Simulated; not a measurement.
# TlMg2Si2, r2SCAN: a self-consistent calculation at fixed positions

Program: an electronic-structure code (development build), plane waves with its own PAW datasets. The cell is a known structure type with other elements put in, then strained and with its atoms displaced. It was generated, and needn't be a real material.

## Input

Lengths are in Å, energies in eV and positions fractional. Keys for the starting density, mixing and convergence are left out.

```yaml
crystal:
  lattice:
    - [0.031372, 4.470813, -0.163121]
    - [4.478363, 0.031372, -0.004828]
    - [2.260625, 2.445609, -5.437729]
  atoms:
    - { symbol: Tl, position: [0.983458, 0.011025, 0.009255] }
    - { symbol: Mg, position: [0.736039, 0.246062, 0.502943] }
    - { symbol: Mg, position: [0.257496, 0.744874, 0.493579] }
    - { symbol: Si, position: [0.37993, 0.379027, 0.208296] }
    - { symbol: Si, position: [0.614631, 0.632622, 0.774285] }
kpoints:
  mp_grid: { grid: [5, 4, 4], shift: [0.5, 0.5, 0.5] }
magnetization:
  spin_polarized: false
scf:
  occupations: { method: fermi_dirac }
  lower_state_search: "off"
hamiltonian:
  pseudopotentials: { kind: paw }
  xc: r2scan
basis:
  ecutwfc: 500
```

## Result

- Free energy: -16588.9684 eV per cell, -3317.7937 eV per atom (its zero depends on the PAW datasets)
- Energy extrapolated to zero smearing: -16588.9398 eV per cell
- Valence electrons: 41
- k-points at the start of the run: 40
- Spin: not polarised

Electrons near each atom are the smooth valence density's integral over a sphere (radii in Å: Tl 1.40, Mg 1.40, Si 1.40). The spheres may overlap, only waves up to 11 Å⁻¹ are summed, and the values aren't ionic charges.

| Atom | Electrons |
|---|---|
| Tl 1 | 11.24 |
| Mg 2 | 9.02 |
| Mg 3 | 9.02 |
| Si 4 | 3.32 |
| Si 5 | 3.35 |

Long-wave Fourier components of the smooth valence density, as its integral over the cell times exp(-iG·r), in electrons:

| h k l | d, Å | Re | Im |
|---|---|---|---|
| 0 0 1 | 5.343 | -5.82 | -0.72 |
| 1 0 1 | 4.228 | 6.29 | 0.18 |
| 0 1 1 | 4.132 | 6.00 | -1.19 |
| 0 1 0 | 4.128 | 6.08 | -0.51 |
| 1 0 0 | 4.015 | 4.84 | 0.85 |
| 1 1 1 | 3.183 | -4.63 | -0.95 |
| 1 -1 0 | 3.139 | -4.79 | 1.50 |
| 1 0 2 | 2.888 | 7.43 | 0.02 |
| 1 1 2 | 2.800 | 20.7 | 0.51 |
| 0 1 2 | 2.790 | 6.12 | -1.17 |
| 0 1 -1 | 2.786 | 7.06 | -0.17 |
| 1 -1 1 | 2.768 | 20.1 | 0.78 |
| 1 0 -1 | 2.690 | 8.15 | 0.96 |
| 1 1 0 | 2.673 | 19.4 | 0.86 |

This state isn't known to be the ground state.
